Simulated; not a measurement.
# GdPd3Ge, PBEsol: a self-consistent calculation at fixed positions

Program: an electronic-structure code (development build), plane waves with its own PAW datasets. The cell is a known structure type with other elements put in, then strained and with its atoms displaced. It was generated, and needn't be a real material.

## Input

Lengths are in Å, energies in eV and positions fractional. Keys for the starting density, mixing and convergence are left out.

```yaml
crystal:
  lattice:
    - [4.449291, -0.020245, 0.046099]
    - [-0.020245, 4.556985, 0.085582]
    - [0.046099, 0.085582, 4.413805]
  atoms:
    - { symbol: Gd, position: [0.001931, 0.000593, 0.993133] }
    - { symbol: Pd, position: [0.992653, 0.504212, 0.49782] }
    - { symbol: Pd, position: [0.507996, 0.000227, 0.495613] }
    - { symbol: Pd, position: [0.503151, 0.503823, 0.002842] }
    - { symbol: Ge, position: [0.4915, 0.508053, 0.490556] }
kpoints:
  mp_grid: { grid: [4, 4, 4], shift: [0.0, 0.0, 0.5] }
magnetization:
  spin_polarized: false
scf:
  occupations: { method: fermi_dirac, width: 0.0343 }
  lower_state_search: "off"
hamiltonian:
  pseudopotentials: { kind: paw }
  xc: pbesol
basis:
  ecutwfc: 420
```

## Result

- Free energy: -34195.3286 eV per cell, -6839.0657 eV per atom (its zero depends on the PAW datasets)
- Energy extrapolated to zero smearing: -34195.1916 eV per cell
- Valence electrons: 86
- k-points at the start of the run: 32
- Spin: not polarised

Electrons near each atom are the smooth valence density's integral over a sphere (radii in Å: Gd 1.40, Pd 1.40, Ge 1.40). The spheres may overlap, only waves up to 11 Å⁻¹ are summed, and the values aren't ionic charges.

| Atom | Electrons |
|---|---|
| Gd 1 | 15.73 |
| Pd 2 | 17.58 |
| Pd 3 | 17.51 |
| Pd 4 | 17.62 |
| Ge 5 | 14.49 |

Long-wave Fourier components of the smooth valence density, as its integral over the cell times exp(-iG·r), in electrons:

| h k l | d, Å | Re | Im |
|---|---|---|---|
| 0 1 0 | 4.554 | -12.6 | 1.27 |
| 1 0 0 | 4.448 | -12.5 | 0.92 |
| 0 0 1 | 4.411 | -12.5 | -0.97 |
| 0 1 1 | 3.231 | 8.88 | 0.57 |
| 1 -1 0 | 3.198 | 8.81 | 0.72 |
| 1 1 0 | 3.167 | 8.78 | -0.29 |
| 1 0 1 | 3.166 | 8.73 | 0.93 |
| 0 1 -1 | 3.109 | 8.60 | -1.66 |
| 1 0 -1 | 3.100 | 8.62 | -1.96 |
| 1 1 1 | 2.625 | 31.4 | -0.85 |
| 1 -1 -1 | 2.603 | 31.0 | -0.82 |
| 1 -1 1 | 2.575 | 30.8 | -0.61 |
| 1 1 -1 | 2.523 | 30.0 | -1.00 |
| 0 2 0 | 2.277 | 42.4 | -1.79 |

This state isn't known to be the ground state.
